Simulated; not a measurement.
# As2Mn2O7, PBE: a self-consistent calculation at fixed positions

Program: an electronic-structure code (development build), plane waves with its own PAW datasets. The cell is strained, with displaced atoms. It was generated, and needn't be a real material.

## Input

Lengths are in Å, energies in eV and positions fractional. Keys for the starting density, mixing and convergence are left out.

```yaml
crystal:
  lattice:
    - [3.365622, 4.317659, -0.024179]
    - [3.274834, -4.247719, 0.099268]
    - [0.988656, 0.076978, -4.602987]
  atoms:
    - { symbol: As, position: [0.775483, 0.789389, 0.423327] }
    - { symbol: As, position: [0.221355, 0.217229, 0.564262] }
    - { symbol: Mn, position: [0.710406, 0.33836, 0.005265] }
    - { symbol: Mn, position: [0.276638, 0.693431, 0.990654] }
    - { symbol: O, position: [0.581338, 0.615994, 0.741857] }
    - { symbol: O, position: [0.369889, 0.376338, 0.293084] }
    - { symbol: O, position: [0.984038, 0.001027, 0.483789] }
    - { symbol: O, position: [0.593795, 0.912591, 0.251202] }
    - { symbol: O, position: [0.086135, 0.381794, 0.773467] }
    - { symbol: O, position: [0.369945, 0.055991, 0.788144] }
    - { symbol: O, position: [0.907676, 0.599926, 0.247167] }
kpoints:
  mp_grid: { grid: [4, 4, 4], shift: [0.5, 0.5, 0.0] }
magnetization:
  spin_polarized: true
scf:
  occupations: { method: fermi_dirac }
hamiltonian:
  pseudopotentials: { kind: paw }
  xc: pbe
total_charge: -2
basis:
  ecutwfc: 420
```

## Result

- Free energy: -21450.7152 eV per cell, -1950.0650 eV per atom (its zero depends on the PAW datasets)
- Energy extrapolated to zero smearing: -21450.6380 eV per cell
- Valence electrons: 104
- k-points at the start of the run: 32
- Spin: collinear
- Total spin moment of the cell: about 8.7 μB

Electrons near each atom are the smooth valence density's integral over a sphere (radii in Å: As 1.40, Mn 1.40, O 0.95). The spheres may overlap, only waves up to 11 Å⁻¹ are summed, and the values aren't ionic charges. The spin moments are the program's own, from other spheres that don't overlap.

| Atom | Electrons | Spin moment, μB |
|---|---|---|
| As 1 | 18.57 | 0.00 |
| As 2 | 18.54 | 0.00 |
| Mn 3 | 14.41 | 3.54 |
| Mn 4 | 14.62 | 3.45 |
| O 5 | 5.85 | 0.05 |
| O 6 | 6.18 | 0.03 |
| O 7 | 6.40 | 0.00 |
| O 8 | 5.93 | 0.03 |
| O 9 | 5.96 | 0.05 |
| O 10 | 5.83 | 0.05 |
| O 11 | 5.96 | 0.05 |

Long-wave Fourier components of the smooth valence density, as its integral over the cell times exp(-iG·r), in electrons:

| h k l | d, Å | Re | Im |
|---|---|---|---|
| 1 0 0 | 5.218 | -3.36 | -1.72 |
| 0 1 0 | 5.144 | -6.96 | 1.31 |
| 0 0 1 | 4.612 | -1.54 | -1.01 |
| 1 -1 0 | 4.281 | 12.2 | -0.04 |
| 1 0 1 | 3.806 | 4.19 | -1.41 |
| 0 1 1 | 3.700 | -5.75 | 0.85 |
| 1 1 0 | 3.254 | -10.2 | -3.01 |
| 0 1 -1 | 3.218 | -28.0 | 1.76 |
| 1 0 -1 | 3.187 | -26.0 | -0.03 |
| 1 -1 1 | 3.184 | -43.1 | -4.94 |
| 1 -1 -1 | 3.093 | -40.0 | -3.05 |
| 1 1 1 | 2.949 | 45.0 | -0.57 |
| 2 -1 0 | 2.628 | 13.5 | 1.25 |
| 2 0 0 | 2.609 | -23.8 | 0.05 |

This state isn't known to be the ground state.
